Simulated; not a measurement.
# Ag4Er4, r2SCAN: a self-consistent calculation at fixed positions

Program: an electronic-structure code (development build), plane waves with its own PAW datasets. The cell is strained, with displaced atoms. It was generated, and needn't be a real material.

## Input

Lengths are in Å, energies in eV and positions fractional. Keys for the starting density, mixing and convergence are left out.

```yaml
crystal:
  lattice:
    - [3.532044, 3.540982, -3.533965]
    - [-3.538457, 3.549011, 3.53558]
    - [3.538275, -0.002399, 3.537798]
  atoms:
    - { symbol: Ag, position: [0.005909, 0.014216, 0.014795] }
    - { symbol: Ag, position: [0.493612, 0.506226, 0.977926] }
    - { symbol: Ag, position: [0.739232, 0.253026, 0.476127] }
    - { symbol: Ag, position: [0.246859, 0.724377, 0.495382] }
    - { symbol: Er, position: [0.246838, 0.244104, 0.511011] }
    - { symbol: Er, position: [0.748652, 0.742172, 0.516282] }
    - { symbol: Er, position: [0.496058, 0.988385, 0.008187] }
    - { symbol: Er, position: [0.99649, 0.50105, 0.0185] }
kpoints:
  mp_grid: { grid: [3, 3, 4], shift: [0.0, 0.5, 0.0] }
magnetization:
  spin_polarized: false
scf:
  occupations: { method: fermi_dirac }
  lower_state_search: standard
hamiltonian:
  pseudopotentials: { kind: paw }
  xc: r2scan
basis:
  ecutwfc: 500
```

## Result

- Free energy: -78805.0652 eV per cell, -9850.6331 eV per atom (its zero depends on the PAW datasets)
- Energy extrapolated to zero smearing: -78804.3301 eV per cell
- Valence electrons: 164
- k-points at the start of the run: 19
- Spin: not polarised

Electrons near each atom are the smooth valence density's integral over a sphere (radii in Å: Ag 1.40, Er 1.40). The spheres may overlap, only waves up to 11 Å⁻¹ are summed, and the values aren't ionic charges.

| Atom | Electrons |
|---|---|
| Ag 1 | 18.22 |
| Ag 2 | 18.22 |
| Ag 3 | 18.22 |
| Ag 4 | 18.23 |
| Er 5 | 20.03 |
| Er 6 | 20.02 |
| Er 7 | 20.02 |
| Er 8 | 20.04 |

Long-wave Fourier components of the smooth valence density, as its integral over the cell times exp(-iG·r), in electrons:

| h k l | d, Å | Re | Im |
|---|---|---|---|
| 0 1 0 | 5.788 | -3.38 | 0.46 |
| 1 0 0 | 5.779 | -0.59 | -1.39 |
| 0 0 1 | 5.003 | -0.05 | -2.10 |
| 1 -1 0 | 4.999 | 0.16 | 2.31 |
| 0 1 -1 | 3.787 | 5.33 | 2.91 |
| 1 0 -1 | 3.784 | -0.76 | 3.36 |
| 0 1 1 | 3.784 | 0.46 | -1.56 |
| 1 0 1 | 3.781 | 1.76 | -5.22 |
| 1 1 0 | 3.545 | -7.85 | -2.19 |
| 1 -1 1 | 3.537 | -8.07 | 10.9 |
| 1 -1 -1 | 3.536 | -7.78 | -6.27 |
| 1 -2 0 | 3.018 | 4.66 | 2.09 |
| 2 -1 0 | 3.014 | 4.10 | -2.36 |
| 0 2 0 | 2.894 | 0.36 | -7.14 |

This state isn't known to be the ground state.
